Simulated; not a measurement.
# FeCl4K2, a composed functional: a self-consistent calculation at fixed positions

Program: an electronic-structure code (development build), plane waves with its own PAW datasets. The cell is a known structure type with other elements put in, at an estimated volume. It was generated, and needn't be a real material.

## Input

Lengths are in Å, energies in eV and positions fractional. Keys for the starting density, mixing and convergence are left out.

```yaml
crystal:
  lattice:
    - [7.03219902, 0.0, 0.0]
    - [0.0, 7.03219902, 0.0]
    - [0.0, 0.0, 4.08964759]
  atoms:
    - { symbol: Fe, position: [0.0, 0.0, 0.0] }
    - { symbol: Cl, position: [0.23, 0.23, 0.0] }
    - { symbol: Cl, position: [0.77, 0.23, 0.0] }
    - { symbol: Cl, position: [0.77, 0.77, 0.0] }
    - { symbol: Cl, position: [0.23, 0.77, 0.0] }
    - { symbol: K, position: [0.5, 0.0, 0.5] }
    - { symbol: K, position: [0.0, 0.5, 0.5] }
kpoints:
  mp_grid: { grid: [3, 3, 5], shift: [0.5, 0.5, 0.0] }
magnetization:
  spin_polarized: false
scf:
  occupations: { method: methfessel_paxton, width: 0.023 }
  lower_state_search: "off"
hamiltonian:
  pseudopotentials: { kind: paw }
  xc: { exchange: b88, correlation: pbe }
basis:
  ecutwfc: 420
```

## Result

- Free energy: -11913.5802 eV per cell, -1701.9400 eV per atom (its zero depends on the PAW datasets)
- Energy extrapolated to zero smearing: -11913.5799 eV per cell
- Valence electrons: 62
- k-points at the start of the run: 9
- Spin: not polarised

Electrons near each atom are the smooth valence density's integral over a sphere (radii in Å: Fe 1.40, Cl 1.28, K 1.40). The spheres may overlap, only waves up to 11 Å⁻¹ are summed, and the values aren't ionic charges.

| Atom | Electrons |
|---|---|
| Fe 1 | 15.56 |
| Cl 2 | 6.25 |
| Cl 3 | 6.25 |
| Cl 4 | 6.25 |
| Cl 5 | 6.25 |
| K 6 | 7.82 |
| K 7 | 7.82 |

Long-wave Fourier components of the smooth valence density, as the integral over the cell of the density times exp(-iG·r), in electrons:

| h k l | d, Å | Re | Im |
|---|---|---|---|
| 0 1 0 | 7.032 | 17.9 | 0.00 |
| 1 0 0 | 7.032 | 17.9 | 0.00 |
| 1 1 0 | 4.973 | 0.25 | 0.00 |
| 1 -1 0 | 4.973 | 0.25 | 0.00 |
| 0 0 1 | 4.090 | 20.1 | 0.00 |
| 0 1 1 | 3.535 | 14.5 | 0.00 |
| 0 1 -1 | 3.535 | 14.5 | 0.00 |
| 1 0 1 | 3.535 | 14.5 | 0.00 |
| 1 0 -1 | 3.535 | 14.5 | 0.00 |
| 0 2 0 | 3.516 | 7.11 | 0.00 |
| 2 0 0 | 3.516 | 7.11 | 0.00 |
| 1 1 1 | 3.159 | 22.5 | 0.00 |
| 1 1 -1 | 3.159 | 22.5 | 0.00 |
| 1 -1 1 | 3.159 | 22.5 | 0.00 |

This state isn't known to be the ground state. Spin polarisation was switched off, and a magnetic state may lie much lower.
